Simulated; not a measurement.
# Se2KCr, PBE: a self-consistent calculation at fixed positions

Program: an electronic-structure code (development build), plane waves with its own PAW datasets. The cell is a known structure type with other elements put in, then strained and with its atoms displaced. It was generated, and needn't be a real material.

## Input

Lengths are in Å, energies in eV and positions fractional. Keys for the starting density, mixing and convergence are left out.

```yaml
crystal:
  lattice:
    - [3.701086, 0.007458, -0.002702]
    - [-1.844084, 3.208342, 0.000818]
    - [-0.009575, -2.142578, 7.225406]
  atoms:
    - { symbol: Se, position: [0.270346, 0.584622, 0.85144] }
    - { symbol: Se, position: [0.70538, 0.450212, 0.201329] }
    - { symbol: K, position: [0.536329, 0.013313, 0.4655] }
    - { symbol: Cr, position: [0.989975, 0.912363, 0.990687] }
kpoints:
  mp_grid: { grid: [6, 6, 3], shift: [0.5, 0.0, 0.0] }
magnetization:
  spin_polarized: false
scf:
  occupations: { method: fermi_dirac }
  lower_state_search: "off"
hamiltonian:
  pseudopotentials: { kind: paw }
  xc: pbe
basis:
  ecutwfc: 420
```

## Result

- Free energy: -15854.4356 eV per cell, -3963.6089 eV per atom (its zero depends on the PAW datasets)
- Energy extrapolated to zero smearing: -15854.3585 eV per cell
- Valence electrons: 55
- k-points at the start of the run: 54
- Spin: not polarised

Electrons near each atom are the smooth valence density's integral over a sphere (radii in Å: Se 1.40, K 1.40, Cr 1.40). The spheres may overlap, only waves up to 11 Å⁻¹ are summed, and the values aren't ionic charges.

| Atom | Electrons |
|---|---|
| Se 1 | 15.44 |
| Se 2 | 15.19 |
| K 3 | 7.96 |
| Cr 4 | 13.77 |

Long-wave Fourier components of the smooth valence density, as its integral over the cell times exp(-iG·r), in electrons:

| h k l | d, Å | Re | Im |
|---|---|---|---|
| 0 0 1 | 7.225 | 18.5 | -3.21 |
| 0 0 2 | 3.612 | 2.03 | 8.34 |
| 0 1 -1 | 3.178 | 2.41 | 6.12 |
| 1 0 0 | 3.177 | -0.02 | 1.52 |
| 1 -1 0 | 3.167 | -1.49 | -4.78 |
| 1 0 -1 | 3.081 | -6.56 | -7.37 |
| 0 1 0 | 3.079 | -6.86 | 6.86 |
| 1 -1 1 | 3.069 | -7.66 | -4.07 |
| 0 1 -2 | 2.764 | 29.6 | 5.45 |
| 1 0 1 | 2.762 | 29.5 | -0.45 |
| 1 -1 -1 | 2.758 | 26.8 | -0.79 |
| 1 0 -2 | 2.583 | -7.11 | -3.08 |
| 0 1 1 | 2.580 | -12.1 | 8.51 |
| 1 -1 2 | 2.574 | -9.12 | -2.43 |

This state isn't known to be the ground state.
